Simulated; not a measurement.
# In2S4Se8Br2, revPBE: a self-consistent calculation at fixed positions

Program: an electronic-structure code (development build), plane waves with its own PAW datasets. The cell is a known structure type with other elements put in, at an estimated volume. It was generated, and needn't be a real material.

## Input

Lengths are in Å, energies in eV and positions fractional. Keys for the starting density, mixing and convergence are left out.

```yaml
crystal:
  lattice:
    - [0.0, 3.920849, 0.0]
    - [9.926973, -1.960425, 0.0]
    - [-4.550282, 1.960425, -10.048535]
  atoms:
    - { symbol: In, position: [0.8375, 0.1126, 0.4376] }
    - { symbol: In, position: [0.1625, 0.8874, 0.5624] }
    - { symbol: S, position: [0.20117, 0.30474, 0.9024] }
    - { symbol: S, position: [0.79883, 0.69526, 0.0976] }
    - { symbol: S, position: [0.5478, 0.3252, 0.2296] }
    - { symbol: S, position: [0.4522, 0.6748, 0.7704] }
    - { symbol: Se, position: [0.2851, 0.9169, 0.3467] }
    - { symbol: Se, position: [0.7149, 0.0831, 0.6533] }
    - { symbol: Se, position: [0.5941, 0.1646, 0.9764] }
    - { symbol: Se, position: [0.4059, 0.8354, 0.0236] }
    - { symbol: Se, position: [0.1784, 0.5019, 0.1451] }
    - { symbol: Se, position: [0.8216, 0.4981, 0.8549] }
    - { symbol: Se, position: [0.9592, 0.1366, 0.2182] }
    - { symbol: Se, position: [0.0408, 0.8634, 0.7818] }
    - { symbol: Br, position: [0.3964, 0.3278, 0.535] }
    - { symbol: Br, position: [0.6036, 0.6722, 0.465] }
kpoints:
  mp_grid: { grid: [5, 2, 2], shift: [0.5, 0.5, 0.0] }
magnetization:
  spin_polarized: false
scf:
  occupations: { method: fermi_dirac }
  lower_state_search: "off"
hamiltonian:
  pseudopotentials: { kind: paw }
  xc: revpbe
basis:
  ecutwfc: 420
```

## Result

- Free energy: -64184.0481 eV per cell, -4011.5030 eV per atom (its zero depends on the PAW datasets)
- Energy extrapolated to zero smearing: -64183.8745 eV per cell
- Valence electrons: 192
- k-points at the start of the run: 10
- Spin: not polarised

Electrons near each atom are the smooth valence density's integral over a sphere (radii in Å: In 1.40, S 1.32, Se 1.40, Br 1.40). The spheres may overlap, only waves up to 11 Å⁻¹ are summed, and the values aren't ionic charges.

| Atom | Electrons |
|---|---|
| In 1 | 11.59 |
| In 2 | 11.59 |
| S 3 | 4.92 |
| S 4 | 4.92 |
| S 5 | 4.95 |
| S 6 | 4.95 |
| Se 7 | 15.10 |
| Se 8 | 15.10 |
| Se 9 | 14.62 |
| Se 10 | 14.62 |
| Se 11 | 14.61 |
| Se 12 | 14.61 |
| Se 13 | 14.83 |
| Se 14 | 14.83 |
| Br 15 | 6.10 |
| Br 16 | 6.10 |

Long-wave Fourier components of the smooth valence density, as its integral over the cell times exp(-iG·r), in electrons:

| h k l | d, Å | Re | Im |
|---|---|---|---|
| 0 0 1 | 10.049 | 12.9 | 0.00 |
| 0 1 0 | 9.043 | 35.1 | 0.00 |
| 0 1 -1 | 8.753 | -15.8 | 0.00 |
| 0 1 1 | 5.660 | -38.5 | 0.00 |
| 0 1 -2 | 5.449 | 7.45 | 0.00 |
| 0 0 2 | 5.024 | 2.93 | 0.00 |
| 0 2 -1 | 4.959 | 1.44 | 0.00 |
| 0 2 0 | 4.521 | 10.1 | 0.00 |
| 0 2 -2 | 4.376 | -7.93 | 0.00 |
| 1 0 0 | 3.826 | 7.05 | 0.00 |
| 1 -1 1 | 3.826 | 7.04 | 0.00 |
| 0 1 2 | 3.780 | 1.68 | 0.00 |
| 1 0 1 | 3.705 | -27.5 | 0.00 |
| 1 -1 0 | 3.705 | -27.5 | 0.00 |

This state isn't known to be the ground state.
